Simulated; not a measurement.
# Cu2O4Ca4Ge4, PBE: a self-consistent calculation at fixed positions

Program: an electronic-structure code (development build), plane waves with its own PAW datasets. The cell is a slab in vacuum. It was generated, and needn't be a real material.

## Input

Lengths are in Å, energies in eV and positions fractional. Keys for the starting density, mixing and convergence are left out.

```yaml
crystal:
  lattice:
    - [3.648137, 0.0, 0.0]
    - [1.666472, -8.366595, 0.0]
    - [0.0, 0.0, 20.1983804]
  atoms:
    - { symbol: Cu, position: [0.996089, 0.031509, 0.38089818] }
    - { symbol: Cu, position: [0.938883, 0.157609, 0.5528889] }
    - { symbol: O, position: [0.473913, 0.030684, 0.365583] }
    - { symbol: O, position: [0.456801, 0.161517, 0.54951805] }
    - { symbol: O, position: [0.962152, 0.105986, 0.45839043] }
    - { symbol: O, position: [0.884082, 0.200985, 0.64970369] }
    - { symbol: Ca, position: [0.352306, 0.272367, 0.44640895] }
    - { symbol: Ca, position: [0.276107, 0.376971, 0.62195188] }
    - { symbol: Ca, position: [0.544795, 0.91986, 0.47339815] }
    - { symbol: Ca, position: [0.413609, 0.055609, 0.65133254] }
    - { symbol: Ge, position: [0.15314, 0.72229, 0.4069935] }
    - { symbol: Ge, position: [0.072263, 0.834282, 0.58370149] }
    - { symbol: Ge, position: [0.880794, 0.375558, 0.34866746] }
    - { symbol: Ge, position: [0.828082, 0.481312, 0.51064411] }
kpoints:
  mp_grid: { grid: [5, 2, 1], shift: [0.5, 0.0, 0.0] }
magnetization:
  spin_polarized: false
scf:
  occupations: { method: fermi_dirac }
hamiltonian:
  pseudopotentials: { kind: paw }
  xc: pbe
basis:
  ecutwfc: 420
efield:
  axis: 3
  dipole_correction: true
```

## Result

- Free energy: -39964.7471 eV per cell, -2854.6248 eV per atom (its zero depends on the PAW datasets)
- Energy extrapolated to zero smearing: -39964.6443 eV per cell
- Valence electrons: 158
- k-points at the start of the run: 6
- Spin: not polarised

Electrons near each atom are the smooth valence density's integral over a sphere (radii in Å: Cu 1.40, O 0.95, Ca 1.40, Ge 1.40). The spheres may overlap, only waves up to 11 Å⁻¹ are summed, and the values aren't ionic charges.

| Atom | Electrons |
|---|---|
| Cu 1 | 19.97 |
| Cu 2 | 19.80 |
| O 3 | 5.66 |
| O 4 | 5.82 |
| O 5 | 5.84 |
| O 6 | 5.70 |
| Ca 7 | 8.89 |
| Ca 8 | 8.60 |
| Ca 9 | 8.76 |
| Ca 10 | 8.86 |
| Ge 11 | 12.55 |
| Ge 12 | 12.69 |
| Ge 13 | 12.48 |
| Ge 14 | 12.71 |

Long-wave Fourier components of the smooth valence density, as its integral over the cell times exp(-iG·r), in electrons:

| h k l | d, Å | Re | Im |
|---|---|---|---|
| 0 0 1 | 20.198 | -128 | -7.21 |
| 0 0 2 | 10.099 | 57.7 | 8.99 |
| 0 1 0 | 8.367 | 33.6 | -34.3 |
| 0 1 1 | 7.730 | -21.5 | 26.5 |
| 0 1 -1 | 7.730 | -32.1 | 24.8 |
| 0 0 3 | 6.733 | 8.01 | -3.03 |
| 0 1 2 | 6.443 | 0.82 | -6.02 |
| 0 1 -2 | 6.443 | 19.2 | -8.83 |
| 0 1 3 | 5.245 | 18.8 | -9.57 |
| 0 1 -3 | 5.245 | -3.03 | -0.26 |
| 0 0 4 | 5.050 | -36.5 | -8.24 |
| 0 1 4 | 4.323 | -29.3 | 5.80 |
| 0 1 -4 | 4.323 | -8.41 | -1.12 |
| 0 2 0 | 4.183 | 5.27 | -5.61 |

This state isn't known to be the ground state.
